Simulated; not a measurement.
# La2Al2O6, a composed functional: a self-consistent calculation at fixed positions

Program: an electronic-structure code (development build), plane waves with its own PAW datasets. The cell is strained, with displaced atoms. It was generated, and needn't be a real material.

## Input

Lengths are in Å, energies in eV and positions fractional. Keys for the starting density, mixing and convergence are left out.

```yaml
crystal:
  lattice:
    - [3.841423, 0.077888, -3.693597]
    - [0.130391, 3.690929, 0.052503]
    - [3.926449, 0.182894, 3.778623]
  atoms:
    - { symbol: La, position: [0.018409, 0.983319, 0.001937] }
    - { symbol: La, position: [0.502379, 0.010612, 0.521918] }
    - { symbol: Al, position: [0.002983, 0.5154, 0.522894] }
    - { symbol: Al, position: [0.501497, 0.49057, 0.000509] }
    - { symbol: O, position: [0.279205, 0.544638, 0.758198] }
    - { symbol: O, position: [0.75315, 0.511761, 0.255066] }
    - { symbol: O, position: [0.014196, 0.952905, 0.548183] }
    - { symbol: O, position: [0.456802, 0.022275, 0.982287] }
    - { symbol: O, position: [0.229189, 0.513302, 0.266688] }
    - { symbol: O, position: [0.745317, 0.441041, 0.730125] }
kpoints:
  mp_grid: { grid: [4, 5, 4], shift: [0.5, 0.0, 0.5] }
magnetization:
  spin_polarized: false
scf:
  occupations: { method: fermi_dirac, width: 0.0556 }
  lower_state_search: "off"
hamiltonian:
  pseudopotentials: { kind: paw }
  xc:
    exchange: { pbe: { weight: 1.0, kappa: 0.955, mu: 0.1947 } }
    correlation: pbe
basis:
  ecutwfc: 420
```

## Result

- Free energy: -16934.9309 eV per cell, -1693.4931 eV per atom (its zero depends on the PAW datasets)
- Energy extrapolated to zero smearing: -16934.9309 eV per cell
- Valence electrons: 64
- k-points at the start of the run: 40
- Spin: not polarised

Electrons near each atom are the smooth valence density's integral over a sphere (radii in Å: La 1.40, Al 1.40, O 0.95). The spheres may overlap, only waves up to 11 Å⁻¹ are summed, and the values aren't ionic charges.

| Atom | Electrons |
|---|---|
| La 1 | 8.30 |
| La 2 | 8.28 |
| Al 3 | 4.83 |
| Al 4 | 4.09 |
| O 5 | 5.86 |
| O 6 | 5.74 |
| O 7 | 5.88 |
| O 8 | 5.86 |
| O 9 | 5.81 |
| O 10 | 5.86 |

Long-wave Fourier components of the smooth valence density, as the integral over the cell of the density times exp(-iG·r), in electrons:

| h k l | d, Å | Re | Im |
|---|---|---|---|
| 0 0 1 | 5.436 | -0.91 | 3.49 |
| 1 0 0 | 5.324 | -0.20 | -2.67 |
| 1 0 1 | 3.876 | -0.28 | -3.81 |
| 1 0 -1 | 3.734 | -0.99 | -0.60 |
| 0 1 0 | 3.683 | -0.76 | 1.40 |
| 0 1 1 | 3.150 | 2.13 | 1.69 |
| 1 1 0 | 3.069 | 3.23 | 0.69 |
| 1 -1 0 | 2.991 | -2.75 | -4.59 |
| 0 1 -1 | 2.958 | 0.45 | -3.81 |
| 1 1 1 | 2.766 | -0.98 | 3.06 |
| 0 0 2 | 2.718 | -1.92 | -2.03 |
| 2 0 0 | 2.662 | -1.68 | 0.94 |
| 1 -1 -1 | 2.659 | -0.80 | 0.66 |
| 1 1 -1 | 2.587 | -1.33 | -5.57 |

This state isn't known to be the ground state.
